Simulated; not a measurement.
# O2Tm2Cl2, HSE06: a self-consistent calculation at fixed positions

Program: an electronic-structure code (development build), plane waves with its own PAW datasets. The cell is a known structure type with other elements put in, at an estimated volume. It was generated, and needn't be a real material.

## Input

Lengths are in Å, energies in eV and positions fractional. Keys for the starting density, mixing and convergence are left out.

```yaml
crystal:
  lattice:
    - [3.806225, 0.0, 0.0]
    - [0.0, 3.806225, 0.0]
    - [0.0, 0.0, 6.427553]
  atoms:
    - { symbol: O, position: [0.0, 0.0, 0.0], spin: 0.0 }
    - { symbol: O, position: [0.5, 0.5, 0.0], spin: 0.0 }
    - { symbol: Tm, position: [0.0, 0.5, 0.17], spin: 2.0 }
    - { symbol: Tm, position: [0.5, 0.0, 0.83], spin: -2.0 }
    - { symbol: Cl, position: [0.0, 0.5, 0.63], spin: 0.0 }
    - { symbol: Cl, position: [0.5, 0.0, 0.37], spin: 0.0 }
kpoints:
  mp_grid: { grid: [5, 5, 3], shift: [0, 0, 0] }
magnetization:
  spin_polarized: true
scf:
  occupations: { method: fermi_dirac, width: 0.1458 }
hamiltonian:
  pseudopotentials: { kind: paw }
  xc: hse06
basis:
  ecutwfc: 420
```

## Result

- Free energy: -29129.6191 eV per cell, -4854.9365 eV per atom (its zero depends on the PAW datasets)
- Energy extrapolated to zero smearing: -29129.6191 eV per cell
- Valence electrons: 72
- k-points at the start of the run: 12
- Spin: collinear
- Total spin moment of the cell: about 0.0 μB

Electrons near each atom are the smooth valence density's integral over a sphere (radii in Å: O 0.95, Tm 1.40, Cl 1.28). The spheres may overlap, only waves up to 11 Å⁻¹ are summed, and the values aren't ionic charges. The spin moments are the program's own, from other spheres that don't overlap.

| Atom | Electrons | Spin moment, μB |
|---|---|---|
| O 1 | 5.86 | 0.00 |
| O 2 | 5.86 | 0.00 |
| Tm 3 | 20.85 | 1.97 |
| Tm 4 | 20.85 | -1.97 |
| Cl 5 | 6.32 | 0.00 |
| Cl 6 | 6.32 | 0.00 |

Long-wave Fourier components of the smooth valence density, as its integral over the cell times exp(-iG·r), in electrons:

| h k l | d, Å | Re | Im |
|---|---|---|---|
| 0 0 1 | 6.428 | 23.1 | 0.00 |
| 0 1 1 | 3.275 | 0.00 | 22.8 |
| 0 1 -1 | 3.275 | -0.01 | -22.8 |
| 1 0 1 | 3.275 | 0.00 | -22.8 |
| 1 0 -1 | 3.275 | -0.01 | 22.8 |
| 0 0 2 | 3.214 | -8.18 | 0.00 |
| 1 1 0 | 2.691 | -26.6 | 0.00 |
| 1 -1 0 | 2.691 | -26.6 | 0.01 |
| 1 1 1 | 2.483 | -1.80 | 0.00 |
| 1 1 -1 | 2.483 | -1.80 | 0.00 |
| 1 -1 1 | 2.483 | -1.80 | 0.01 |
| 1 -1 -1 | 2.483 | -1.80 | 0.01 |
| 0 1 2 | 2.455 | 0.00 | 28.1 |
| 0 1 -2 | 2.455 | 0.01 | -28.1 |

This state isn't known to be the ground state. A hybrid can settle in a wrong state on a partly filled d or f shell, so these values are doubtful.
